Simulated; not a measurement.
# V2O6La2, LDA +U: a self-consistent calculation at fixed positions

Program: an electronic-structure code (development build), plane waves with its own PAW datasets. The cell is a known structure type with other elements put in, at an estimated volume. It was generated, and needn't be a real material.

## Input

Lengths are in Å, energies in eV and positions fractional. Keys for the starting density, mixing and convergence are left out.

```yaml
crystal:
  lattice:
    - [0.0, 4.01771654, 4.01771654]
    - [4.01771654, 0.0, 4.01771654]
    - [4.01771654, 4.01771654, 0.0]
  symmetry: { detect: false, time_reversal: true }
  atoms:
    - { symbol: V, position: [0.0, 0.0, 0.0], spin: 2.0 }
    - { symbol: V, position: [0.5, 0.5, 0.5], spin: -2.0 }
    - { symbol: O, position: [0.75, 0.25, 0.25] }
    - { symbol: O, position: [0.25, 0.75, 0.75] }
    - { symbol: O, position: [0.25, 0.75, 0.25] }
    - { symbol: O, position: [0.75, 0.25, 0.75] }
    - { symbol: O, position: [0.25, 0.25, 0.75] }
    - { symbol: O, position: [0.75, 0.75, 0.25] }
    - { symbol: La, position: [0.25, 0.25, 0.25] }
    - { symbol: La, position: [0.75, 0.75, 0.75] }
kpoints:
  mp_grid: { grid: [4, 4, 4], shift: [0.0, 0.0, 0.0] }
magnetization:
  spin_polarized: true
scf:
  occupations: { method: fermi_dirac, width: 0.0139 }
hamiltonian:
  pseudopotentials: { kind: paw }
  xc: lda
  hubbard:
    projectors: all-electron-ortho-atomic
    sites: [{ species: V, l: d, u_eff: 5.9 }]
basis:
  ecutwfc: 420
```

## Result

- Free energy: -21210.4372 eV per cell, -2121.0437 eV per atom (its zero depends on the PAW datasets)
- Energy extrapolated to zero smearing: -21210.4372 eV per cell
- Valence electrons: 84
- k-points at the start of the run: 36
- Spin: collinear
- Total spin moment of the cell: about 0.0 μB

Electrons near each atom are the smooth valence density's integral over a sphere (radii in Å: V 1.40, O 0.95, La 1.40). The spheres may overlap, only waves up to 11 Å⁻¹ are summed, and the values aren't ionic charges. The spin moments are the program's own, from other spheres that don't overlap.

| Atom | Electrons | Spin moment, μB |
|---|---|---|
| V 1 | 12.81 | 1.54 |
| V 2 | 12.81 | -1.54 |
| O 3 | 5.67 | 0.00 |
| O 4 | 5.67 | 0.00 |
| O 5 | 5.67 | 0.00 |
| O 6 | 5.67 | 0.00 |
| O 7 | 5.67 | 0.00 |
| O 8 | 5.67 | 0.00 |
| La 9 | 8.02 | 0.00 |
| La 10 | 8.02 | 0.00 |

Long-wave Fourier components of the smooth valence density, as the integral over the cell of the density times exp(-iG·r), in electrons:

| h k l | d, Å | Re | Im |
|---|---|---|---|
| 0 1 0 | 4.639 | -0.02 | 0.00 |
| 1 0 0 | 4.639 | 0.03 | 0.00 |
| 0 1 1 | 4.018 | 18.1 | 0.00 |
| 1 0 1 | 4.018 | 18.1 | 0.00 |
| 1 1 0 | 4.018 | 18.1 | 0.00 |
| 0 1 -1 | 2.841 | 14.3 | 0.00 |
| 1 0 -1 | 2.841 | 14.3 | 0.00 |
| 1 1 2 | 2.841 | 14.2 | 0.00 |
| 1 2 1 | 2.841 | 14.3 | 0.00 |
| 1 -1 0 | 2.841 | 14.4 | 0.00 |
| 2 1 1 | 2.841 | 14.3 | 0.00 |
| 1 2 0 | 2.423 | -0.12 | 0.00 |
| 1 2 2 | 2.423 | -0.05 | 0.00 |
| 2 1 0 | 2.423 | 0.12 | 0.00 |

This state isn't known to be the ground state.
